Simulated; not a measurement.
# O4Bi2IEr, PBE: a self-consistent calculation at fixed positions

Program: an electronic-structure code (development build), plane waves with its own PAW datasets. The cell matches entry 1521899 of the Crystallography Open Database, at 0.978 times its volume per atom.

## Input

Lengths are in Å, energies in eV and positions fractional. Keys for the starting density, mixing and convergence are left out.

```yaml
crystal:
  lattice:
    - [3.860384, 0.0, 0.0]
    - [0.0, 3.860384, 0.0]
    - [0.0, 0.0, 9.482238]
  atoms:
    - { symbol: O, position: [0.0, 0.5, 0.1395] }
    - { symbol: O, position: [0.5, 0.0, 0.1395] }
    - { symbol: O, position: [0.0, 0.5, 0.8605] }
    - { symbol: O, position: [0.5, 0.0, 0.8605] }
    - { symbol: Bi, position: [0.5, 0.5, 0.258] }
    - { symbol: Bi, position: [0.5, 0.5, 0.742] }
    - { symbol: I, position: [0.0, 0.0, 0.5] }
    - { symbol: Er, position: [0.0, 0.0, 0.0] }
kpoints:
  mp_grid: { grid: [5, 5, 2], shift: [0.5, 0.5, 0.5] }
magnetization:
  spin_polarized: false
scf:
  occupations: { method: fermi_dirac }
  lower_state_search: "off"
hamiltonian:
  pseudopotentials: { kind: paw }
  xc: pbe
basis:
  ecutwfc: 420
```

## Result

- Free energy: -46665.6096 eV per cell, -5833.2012 eV per atom (its zero depends on the PAW datasets)
- Energy extrapolated to zero smearing: -46665.3192 eV per cell
- Valence electrons: 93
- k-points at the start of the run: 6
- Spin: not polarised

Electrons near each atom are the smooth valence density's integral over a sphere (radii in Å: O 0.95, Bi 1.40, I 1.40, Er 1.40). The spheres may overlap, only waves up to 11 Å⁻¹ are summed, and the values aren't ionic charges.

| Atom | Electrons |
|---|---|
| O 1 | 5.70 |
| O 2 | 5.70 |
| O 3 | 5.70 |
| O 4 | 5.70 |
| Bi 5 | 12.76 |
| Bi 6 | 12.76 |
| I 7 | 15.13 |
| Er 8 | 20.08 |

Long-wave Fourier components of the smooth valence density, as its integral over the cell times exp(-iG·r), in electrons:

| h k l | d, Å | Re | Im |
|---|---|---|---|
| 0 0 1 | 9.482 | 18.4 | 0.00 |
| 0 0 2 | 4.741 | 5.62 | 0.00 |
| 0 1 0 | 3.860 | 9.39 | 0.00 |
| 1 0 0 | 3.860 | 9.39 | 0.00 |
| 0 1 1 | 3.575 | 5.50 | 0.00 |
| 0 1 -1 | 3.575 | 5.50 | 0.00 |
| 1 0 1 | 3.575 | 5.50 | 0.00 |
| 1 0 -1 | 3.575 | 5.50 | 0.00 |
| 0 0 3 | 3.161 | -9.33 | 0.00 |
| 0 1 2 | 2.994 | 40.2 | 0.00 |
| 0 1 -2 | 2.994 | 40.2 | 0.00 |
| 1 0 2 | 2.994 | 40.2 | 0.00 |
| 1 0 -2 | 2.994 | 40.2 | 0.00 |
| 1 1 0 | 2.730 | 20.0 | 0.00 |

This state isn't known to be the ground state.
